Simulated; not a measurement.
# Be2Ga4, PBE: a self-consistent calculation at fixed positions

Program: an electronic-structure code (development build), plane waves with its own PAW datasets. The cell is a known structure type with other elements put in, at an estimated volume. It was generated, and needn't be a real material.

## Input

Lengths are in Å, energies in eV and positions fractional. Keys for the starting density, mixing and convergence are left out.

```yaml
crystal:
  lattice:
    - [4.150631, 0.0, 0.0]
    - [-2.075315, 3.594553, 0.0]
    - [0.0, 0.0, 6.672739]
  atoms:
    - { symbol: Be, position: [0.0, 0.0, 0.25] }
    - { symbol: Be, position: [0.0, 0.0, 0.75] }
    - { symbol: Ga, position: [0.3333, 0.6667, 0.45] }
    - { symbol: Ga, position: [0.6666, 0.3333, 0.95] }
    - { symbol: Ga, position: [0.3333, 0.6667, 0.05] }
    - { symbol: Ga, position: [0.6667, 0.3334, 0.55] }
kpoints:
  mp_grid: { grid: [5, 5, 3], shift: [0.0, 0.0, 0.5] }
magnetization:
  spin_polarized: false
scf:
  occupations: { method: fermi_dirac, width: 0.0166 }
  lower_state_search: "off"
hamiltonian:
  pseudopotentials: { kind: paw }
  xc: pbe
basis:
  ecutwfc: 420
```

## Result

- Free energy: -15314.6566 eV per cell, -2552.4428 eV per atom (its zero depends on the PAW datasets)
- Energy extrapolated to zero smearing: -15314.6529 eV per cell
- Valence electrons: 56
- k-points at the start of the run: 24
- Spin: not polarised

Electrons near each atom are the smooth valence density's integral over a sphere (radii in Å: Be 1.31, Ga 1.40). The spheres may overlap, only waves up to 11 Å⁻¹ are summed, and the values aren't ionic charges.

| Atom | Electrons |
|---|---|
| Be 1 | 1.36 |
| Be 2 | 1.36 |
| Ga 3 | 12.18 |
| Ga 4 | 12.18 |
| Ga 5 | 12.18 |
| Ga 6 | 12.18 |

Long-wave Fourier components of the smooth valence density, as its integral over the cell times exp(-iG·r), in electrons:

| h k l | d, Å | Re | Im |
|---|---|---|---|
| 0 1 0 | 3.595 | -18.4 | 0.00 |
| 1 0 0 | 3.595 | -18.4 | 0.00 |
| 1 -1 0 | 3.595 | -18.4 | -0.01 |
| 0 0 2 | 3.336 | 29.8 | 0.00 |
| 0 1 1 | 3.165 | 9.98 | 0.00 |
| 0 1 -1 | 3.165 | -9.97 | 0.00 |
| 1 0 1 | 3.165 | -9.98 | 0.00 |
| 1 0 -1 | 3.165 | 9.97 | 0.00 |
| 1 -1 1 | 3.165 | 9.97 | 0.00 |
| 1 -1 -1 | 3.165 | -9.97 | 0.00 |
| 0 1 2 | 2.445 | -13.3 | 0.00 |
| 0 1 -2 | 2.445 | -13.3 | 0.00 |
| 1 0 2 | 2.445 | -13.3 | 0.00 |
| 1 0 -2 | 2.445 | -13.3 | 0.00 |

This state isn't known to be the ground state.
